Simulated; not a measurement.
# TlS, r2SCAN: a self-consistent calculation at fixed positions

Program: an electronic-structure code (development build), plane waves with its own PAW datasets. The cell is a known structure type with other elements put in, at an estimated volume. It was generated, and needn't be a real material.

## Input

Lengths are in Å, energies in eV and positions fractional. Keys for the starting density, mixing and convergence are left out.

```yaml
crystal:
  lattice:
    - [0.0, 3.043837, 3.043837]
    - [3.043837, 0.0, 3.043837]
    - [3.043837, 3.043837, 0.0]
  atoms:
    - { symbol: Tl, position: [0.0, 0.0, 0.0] }
    - { symbol: S, position: [0.25, 0.25, 0.25] }
kpoints:
  mp_grid: { grid: [5, 5, 5], shift: [0.0, 0.0, 0.0] }
magnetization:
  spin_polarized: false
scf:
  occupations: { method: tetrahedron }
  lower_state_search: "off"
hamiltonian:
  pseudopotentials: { kind: paw }
  xc: r2scan
basis:
  ecutwfc: 500
```

## Result

- Free energy: -12364.4567 eV per cell, -6182.2283 eV per atom (its zero depends on the PAW datasets)
- Valence electrons: 19
- k-points at the start of the run: 10
- Spin: not polarised

Electrons near each atom are the smooth valence density's integral over a sphere (radii in Å: Tl 1.40, S 1.32). The spheres may overlap, only waves up to 11 Å⁻¹ are summed, and the values aren't ionic charges.

| Atom | Electrons |
|---|---|
| Tl 1 | 11.32 |
| S 2 | 5.31 |

Long-wave Fourier components of the smooth valence density, as its integral over the cell times exp(-iG·r), in electrons:

| h k l | d, Å | Re | Im |
|---|---|---|---|
| 0 0 1 | 3.515 | 8.02 | -3.34 |
| 0 1 0 | 3.515 | 8.02 | -3.34 |
| 1 0 0 | 3.515 | 8.02 | -3.34 |
| 1 1 1 | 3.515 | 8.02 | 3.34 |
| 0 1 1 | 3.044 | 4.36 | 0.00 |
| 1 0 1 | 3.044 | 4.36 | 0.00 |
| 1 1 0 | 3.044 | 4.36 | 0.00 |
| 1 2 1 | 2.152 | 5.49 | 0.00 |
| 2 1 1 | 2.152 | 5.49 | 0.00 |
| 0 1 -1 | 2.152 | 5.49 | 0.00 |
| 1 0 -1 | 2.152 | 5.49 | 0.00 |
| 1 1 2 | 2.152 | 5.49 | 0.00 |
| 1 -1 0 | 2.152 | 5.49 | 0.00 |
| 0 1 2 | 1.835 | 3.22 | 0.47 |

This state isn't known to be the ground state.
